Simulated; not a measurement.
# GeCu2Se4Cd, r2SCAN: a self-consistent calculation at fixed positions

Program: an electronic-structure code (development build), plane waves with its own PAW datasets. The cell is a slab in vacuum. It was generated, and needn't be a real material.

## Input

Lengths are in Å, energies in eV and positions fractional. Keys for the starting density, mixing and convergence are left out.

```yaml
crystal:
  lattice:
    - [5.790277, 0.0, 0.0]
    - [2.922055, -6.165147, 0.0]
    - [0.0, 0.0, 21.34108117]
  atoms:
    - { symbol: Ge, position: [0.415726, 0.187712, 0.48341364] }
    - { symbol: Cu, position: [0.10404, 0.789269, 0.54165219] }
    - { symbol: Cu, position: [0.705194, 0.574495, 0.42537827] }
    - { symbol: Se, position: [0.339339, 0.884517, 0.46264256] }
    - { symbol: Se, position: [0.57686, 0.296467, 0.39829285] }
    - { symbol: Se, position: [0.698249, 0.076358, 0.56788821] }
    - { symbol: Se, position: [0.027936, 0.482249, 0.50774185] }
    - { symbol: Cd, position: [0.818721, 0.387455, 0.60170715] }
kpoints:
  mp_grid: { grid: [4, 3, 1], shift: [0.5, 0.0, 0.0] }
magnetization:
  spin_polarized: false
scf:
  occupations: { method: gaussian, width: 0.0126 }
  lower_state_search: "off"
hamiltonian:
  pseudopotentials: { kind: paw }
  xc: r2scan
efield:
  axis: 3
  dipole_correction: true
basis:
  ecutwfc: 500
```

## Result

- Free energy: -47745.4921 eV per cell, -5968.1865 eV per atom (its zero depends on the PAW datasets)
- Energy extrapolated to zero smearing: -47745.4921 eV per cell
- Valence electrons: 136
- k-points at the start of the run: 6
- Spin: not polarised

Electrons near each atom are the smooth valence density's integral over a sphere (radii in Å: Ge 1.40, Cu 1.40, Se 1.40, Cd 1.40). The spheres may overlap, only waves up to 11 Å⁻¹ are summed, and the values aren't ionic charges.

| Atom | Electrons |
|---|---|
| Ge 1 | 13.21 |
| Cu 2 | 18.39 |
| Cu 3 | 18.37 |
| Se 4 | 15.09 |
| Se 5 | 15.03 |
| Se 6 | 15.11 |
| Se 7 | 15.16 |
| Cd 8 | 18.63 |

Long-wave Fourier components of the smooth valence density, as its integral over the cell times exp(-iG·r), in electrons:

| h k l | d, Å | Re | Im |
|---|---|---|---|
| 0 0 1 | 21.341 | -123 | 0.82 |
| 0 0 2 | 10.671 | 89.5 | -1.23 |
| 0 0 3 | 7.114 | -46.8 | 1.13 |
| 0 1 0 | 6.165 | -14.9 | -10.6 |
| 0 1 1 | 5.923 | 13.0 | 10.7 |
| 0 1 -1 | 5.923 | 9.69 | 2.30 |
| 0 1 2 | 5.338 | -4.93 | -4.55 |
| 0 1 -2 | 5.338 | 0.42 | 11.7 |
| 0 0 4 | 5.335 | 8.50 | -0.75 |
| 1 1 0 | 5.250 | 5.81 | -4.44 |
| 1 0 0 | 5.232 | -4.88 | 21.0 |
| 1 1 1 | 5.098 | -5.48 | 5.12 |
| 1 1 -1 | 5.098 | 0.13 | 0.20 |
| 1 0 1 | 5.082 | -0.93 | 4.42 |

This state isn't known to be the ground state.
